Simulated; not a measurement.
# NaDyO2, PBE +U: a self-consistent calculation at fixed positions

Program: an electronic-structure code (development build), plane waves with its own PAW datasets. The cell is a known structure type with other elements put in, then strained and with its atoms displaced. It was generated, and needn't be a real material.

## Input

Lengths are in Å, energies in eV and positions fractional. Keys for the starting density, mixing and convergence are left out.

```yaml
crystal:
  lattice:
    - [3.304816, -0.010001, -0.001585]
    - [-1.661069, 2.850815, 0.004301]
    - [0.003059, -1.890267, 5.676941]
  atoms:
    - { symbol: Na, position: [0.466241, 0.012413, 0.522582] }
    - { symbol: Dy, position: [0.076884, 0.059836, 0.027822] }
    - { symbol: O, position: [0.252157, 0.511312, 0.771121] }
    - { symbol: O, position: [0.784969, 0.552877, 0.197242] }
kpoints:
  mp_grid: { grid: [6, 7, 3], shift: [0.5, 0.0, 0.0] }
magnetization:
  spin_polarized: true
  magnetic_field: 34.02
scf:
  occupations: { method: fermi_dirac }
hamiltonian:
  pseudopotentials: { kind: paw }
  xc: pbe
  hubbard:
    projectors: all-electron-ortho-atomic
    sites: [{ species: Dy, l: f, u_eff: 4.62 }]
basis:
  ecutwfc: 420
```

## Result

- Free energy: -13231.1892 eV per cell, -3307.7973 eV per atom (its zero depends on the PAW datasets)
- Energy extrapolated to zero smearing: -13231.1892 eV per cell
- Valence electrons: 41
- k-points at the start of the run: 63
- Spin: collinear
- Total spin moment of the cell: about 5.0 μB

Electrons near each atom are the smooth valence density's integral over a sphere (radii in Å: Na 1.40, Dy 1.40, O 0.95). The spheres may overlap, only waves up to 11 Å⁻¹ are summed, and the values aren't ionic charges. The spin moments are the program's own, from other spheres that don't overlap.

| Atom | Electrons | Spin moment, μB |
|---|---|---|
| Na 1 | 8.42 | 0.00 |
| Dy 2 | 18.25 | 4.81 |
| O 3 | 5.66 | 0.00 |
| O 4 | 5.82 | 0.00 |

Eigenvalues of the Hubbard occupation matrices (spin up; spin down):

- Dy 2 4f: 1.00 1.00 1.00 1.00 1.00 1.00 1.00; 0.01 0.01 0.01 0.02 0.04 1.00 1.00

Long-wave Fourier components of the smooth valence density, as its integral over the cell times exp(-iG·r), in electrons:

| h k l | d, Å | Re | Im |
|---|---|---|---|
| 0 0 1 | 5.679 | 11.4 | -1.45 |
| 0 0 2 | 2.840 | 9.88 | -7.58 |
| 1 -1 0 | 2.827 | 5.97 | -3.13 |
| 1 0 0 | 2.812 | 5.15 | -7.03 |
| 0 1 -1 | 2.806 | 2.25 | -1.90 |
| 1 -1 1 | 2.714 | 9.41 | -3.81 |
| 1 0 -1 | 2.703 | 9.21 | 0.42 |
| 0 1 0 | 2.701 | 8.92 | -3.07 |
| 1 -1 -1 | 2.380 | 23.2 | 3.13 |
| 1 0 1 | 2.369 | 21.6 | -6.03 |
| 0 1 -2 | 2.364 | 21.8 | -1.49 |
| 1 -1 2 | 2.191 | -0.27 | -5.11 |
| 0 1 1 | 2.187 | 1.85 | -3.66 |
| 1 0 -2 | 2.186 | 0.91 | -2.85 |

This state isn't known to be the ground state. An open f shell has many self-consistent states, and a run often ends in a higher one.
